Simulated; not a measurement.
# Cr2O4, PBE: a self-consistent calculation at fixed positions

Program: an electronic-structure code (development build), plane waves with its own PAW datasets. The cell is a known structure type with other elements put in, at an estimated volume. It was generated, and needn't be a real material.

## Input

Lengths are in Å, energies in eV and positions fractional. Keys for the starting density, mixing and convergence are left out.

```yaml
crystal:
  lattice:
    - [4.44386773, 0.0, 0.0]
    - [0.0, 4.44386773, 0.0]
    - [0.0, 0.0, 2.92118391]
  atoms:
    - { symbol: Cr, position: [0.0, 0.0, 0.0], spin: 3.0 }
    - { symbol: Cr, position: [0.5, 0.5, 0.5], spin: 3.0 }
    - { symbol: O, position: [0.304, 0.304, 0.0] }
    - { symbol: O, position: [0.696, 0.696, 0.0] }
    - { symbol: O, position: [0.804, 0.196, 0.5] }
    - { symbol: O, position: [0.196, 0.804, 0.5] }
kpoints:
  mp_grid: { grid: [4, 4, 6], shift: [0.5, 0.5, 0.0] }
magnetization:
  spin_polarized: true
scf:
  occupations: { method: fermi_dirac }
hamiltonian:
  pseudopotentials: { kind: paw }
  xc: pbe
basis:
  ecutwfc: 420
```

## Result

- Free energy: -9026.8185 eV per cell, -1504.4698 eV per atom (its zero depends on the PAW datasets)
- Energy extrapolated to zero smearing: -9026.7898 eV per cell
- Valence electrons: 52
- k-points at the start of the run: 12
- Spin: collinear
- Total spin moment of the cell: about 4.0 μB

Electrons near each atom are the smooth valence density's integral over a sphere (radii in Å: Cr 1.40, O 0.95). The spheres may overlap, only waves up to 11 Å⁻¹ are summed, and the values aren't ionic charges. The spin moments are the program's own, from other spheres that don't overlap.

| Atom | Electrons | Spin moment, μB |
|---|---|---|
| Cr 1 | 14.63 | 1.75 |
| Cr 2 | 14.63 | 1.75 |
| O 3 | 5.73 | -0.07 |
| O 4 | 5.73 | -0.07 |
| O 5 | 5.73 | -0.07 |
| O 6 | 5.73 | -0.07 |

Long-wave Fourier components of the smooth valence density, as its integral over the cell times exp(-iG·r), in electrons:

| h k l | d, Å | Re | Im |
|---|---|---|---|
| 1 1 0 | 3.142 | 20.9 | 0.00 |
| 1 -1 0 | 3.142 | 20.9 | 0.00 |
| 0 1 1 | 2.441 | 10.8 | 0.00 |
| 0 1 -1 | 2.441 | 10.8 | 0.00 |
| 1 0 1 | 2.441 | 10.8 | 0.00 |
| 1 0 -1 | 2.441 | 10.8 | 0.00 |
| 0 2 0 | 2.222 | 3.98 | 0.00 |
| 2 0 0 | 2.222 | 3.98 | 0.00 |
| 1 1 1 | 2.139 | -11.7 | 0.00 |
| 1 1 -1 | 2.139 | -11.7 | 0.00 |
| 1 -1 1 | 2.139 | 11.7 | 0.00 |
| 1 -1 -1 | 2.139 | 11.7 | 0.00 |
| 1 2 0 | 1.987 | 7.13 | 0.00 |
| 1 -2 0 | 1.987 | -7.13 | 0.00 |

This state isn't known to be the ground state.
